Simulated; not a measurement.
# As4Nb5Au4, r2SCAN: a self-consistent calculation at fixed positions

Program: an electronic-structure code (development build), plane waves with its own PAW datasets. The cell is a known structure type with other elements put in, then strained and with its atoms displaced. It was generated, and needn't be a real material.

## Input

Lengths are in Å, energies in eV and positions fractional. Keys for the starting density, mixing and convergence are left out.

```yaml
crystal:
  lattice:
    - [0.04032, 0.022987, 3.913883]
    - [5.406314, -5.376583, 1.980849]
    - [5.444917, 5.455507, -1.869627]
  atoms:
    - { symbol: As, position: [0.212113, 0.843808, 0.341988] }
    - { symbol: As, position: [0.089582, 0.684719, 0.814011] }
    - { symbol: As, position: [0.808246, 0.175818, 0.689202] }
    - { symbol: As, position: [0.962856, 0.306613, 0.204451] }
    - { symbol: Nb, position: [0.350244, 0.930995, 0.66618] }
    - { symbol: Nb, position: [0.324235, 0.26986, 0.911361] }
    - { symbol: Nb, position: [0.577864, 0.082773, 0.347108] }
    - { symbol: Nb, position: [0.725225, 0.692871, 0.097884] }
    - { symbol: Au, position: [0.068359, 0.265555, 0.509689] }
    - { symbol: Au, position: [0.414844, 0.537228, 0.320453] }
    - { symbol: Au, position: [0.852158, 0.704454, 0.480672] }
    - { symbol: Au, position: [0.657589, 0.505593, 0.70134] }
    - { symbol: Nb, position: [0.054767, 0.023292, 0.009043] }
kpoints:
  mp_grid: { grid: [5, 3, 3], shift: [0.5, 0.5, 0.5] }
magnetization:
  spin_polarized: false
scf:
  occupations: { method: cold, width: 0.0328 }
  lower_state_search: "off"
hamiltonian:
  pseudopotentials: { kind: paw }
  xc: r2scan
basis:
  ecutwfc: 500
```

## Result

- Free energy: -94927.7853 eV per cell, -7302.1373 eV per atom (its zero depends on the PAW datasets)
- Energy extrapolated to zero smearing: -94927.7855 eV per cell
- Valence electrons: 201
- k-points at the start of the run: 23
- Spin: not polarised

Electrons near each atom are the smooth valence density's integral over a sphere (radii in Å: As 1.40, Nb 1.40, Au 1.40). The spheres may overlap, only waves up to 11 Å⁻¹ are summed, and the values aren't ionic charges.

| Atom | Electrons |
|---|---|
| As 1 | 14.76 |
| As 2 | 14.29 |
| As 3 | 14.98 |
| As 4 | 14.41 |
| Nb 5 | 11.34 |
| Nb 6 | 11.28 |
| Nb 7 | 11.38 |
| Nb 8 | 11.07 |
| Au 9 | 18.45 |
| Au 10 | 18.20 |
| Au 11 | 18.31 |
| Au 12 | 18.10 |
| Nb 13 | 11.29 |

Long-wave Fourier components of the smooth valence density, as its integral over the cell times exp(-iG·r), in electrons:

| h k l | d, Å | Re | Im |
|---|---|---|---|
| 0 0 1 | 7.729 | -32.6 | -0.17 |
| 0 1 0 | 7.618 | -11.0 | -0.35 |
| 0 1 -1 | 5.427 | -1.19 | -2.89 |
| 0 1 1 | 5.424 | 10.5 | -3.24 |
| 0 0 2 | 3.864 | -15.6 | 8.38 |
| 0 2 0 | 3.809 | -23.3 | -18.5 |
| 1 1 0 | 3.705 | 9.85 | -22.1 |
| 1 0 0 | 3.695 | 19.2 | 0.96 |
| 1 1 -1 | 3.668 | 2.52 | 5.51 |
| 1 0 -1 | 3.657 | 9.90 | -9.58 |
| 0 1 -2 | 3.447 | 29.1 | 0.56 |
| 0 1 2 | 3.446 | 0.41 | -1.32 |
| 0 2 -1 | 3.417 | -5.04 | -1.13 |
| 0 2 1 | 3.416 | 16.3 | 0.99 |

This state isn't known to be the ground state.
